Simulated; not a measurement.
# Y2O10B4, r2SCAN: a self-consistent calculation at fixed positions

Program: an electronic-structure code (development build), plane waves with its own PAW datasets. The cell is a known structure type with other elements put in, at an estimated volume. It was generated, and needn't be a real material.

## Input

Lengths are in Å, energies in eV and positions fractional. Keys for the starting density, mixing and convergence are left out.

```yaml
crystal:
  lattice:
    - [4.144261, 0.0, 0.0]
    - [0.0, 6.69678, 0.0]
    - [-1.731061, 0.0, 5.913623]
  atoms:
    - { symbol: "Y", position: [0.16181, 0.25, 0.41293] }
    - { symbol: "Y", position: [0.83819, 0.75, 0.58707] }
    - { symbol: O, position: [0.0704, 0.25, 0.9922] }
    - { symbol: O, position: [0.9296, 0.75, 0.0078] }
    - { symbol: O, position: [0.5992, 0.25, 0.2151] }
    - { symbol: O, position: [0.4008, 0.75, 0.7849] }
    - { symbol: O, position: [0.8394, 0.0811, 0.642] }
    - { symbol: O, position: [0.1606, 0.5811, 0.358] }
    - { symbol: O, position: [0.1606, 0.9189, 0.358] }
    - { symbol: O, position: [0.8394, 0.4189, 0.642] }
    - { symbol: O, position: [0.4918, 0.25, 0.812] }
    - { symbol: O, position: [0.5082, 0.75, 0.188] }
    - { symbol: B, position: [0.82, 0.25, 0.7765] }
    - { symbol: B, position: [0.18, 0.75, 0.2235] }
    - { symbol: B, position: [0.399, 0.25, 0.0065] }
    - { symbol: B, position: [0.601, 0.75, 0.9935] }
kpoints:
  mp_grid: { grid: [5, 3, 3], shift: [0.5, 0.0, 0.5] }
magnetization:
  spin_polarized: false
scf:
  occupations: { method: fermi_dirac, width: 0.0655 }
  lower_state_search: "off"
hamiltonian:
  pseudopotentials: { kind: paw }
  xc: r2scan
basis:
  ecutwfc: 500
```

## Result

- Free energy: -14049.0064 eV per cell, -878.0629 eV per atom (its zero depends on the PAW datasets)
- Energy extrapolated to zero smearing: -14048.9360 eV per cell
- Valence electrons: 94
- k-points at the start of the run: 16
- Spin: not polarised

Electrons near each atom are the smooth valence density's integral over a sphere (radii in Å: Y 1.40, O 0.95, B 1.15). The spheres may overlap, only waves up to 11 Å⁻¹ are summed, and the values aren't ionic charges.

| Atom | Electrons |
|---|---|
| Y 1 | 8.82 |
| Y 2 | 8.82 |
| O 3 | 6.08 |
| O 4 | 6.08 |
| O 5 | 5.93 |
| O 6 | 5.93 |
| O 7 | 5.83 |
| O 8 | 5.83 |
| O 9 | 5.83 |
| O 10 | 5.83 |
| O 11 | 6.08 |
| O 12 | 6.08 |
| B 13 | 5.69 |
| B 14 | 5.69 |
| B 15 | 5.82 |
| B 16 | 5.82 |

Long-wave Fourier components of the smooth valence density, as its integral over the cell times exp(-iG·r), in electrons:

| h k l | d, Å | Re | Im |
|---|---|---|---|
| 0 0 1 | 5.914 | -5.63 | 0.00 |
| 0 1 1 | 4.433 | 3.79 | 0.00 |
| 0 1 -1 | 4.433 | -3.79 | 0.00 |
| 1 0 0 | 3.977 | 7.56 | 0.00 |
| 1 0 -1 | 3.837 | 4.03 | 0.00 |
| 1 1 0 | 3.420 | -0.22 | 0.00 |
| 1 -1 0 | 3.420 | 0.22 | 0.00 |
| 0 2 0 | 3.348 | -35.8 | 0.00 |
| 1 1 -1 | 3.329 | -1.91 | 0.00 |
| 1 -1 -1 | 3.329 | 1.91 | 0.00 |
| 0 0 2 | 2.957 | -4.73 | 0.00 |
| 1 0 1 | 2.940 | -21.6 | 0.00 |
| 0 2 1 | 2.914 | -14.1 | 0.00 |
| 0 2 -1 | 2.914 | -14.1 | 0.00 |

This state isn't known to be the ground state.
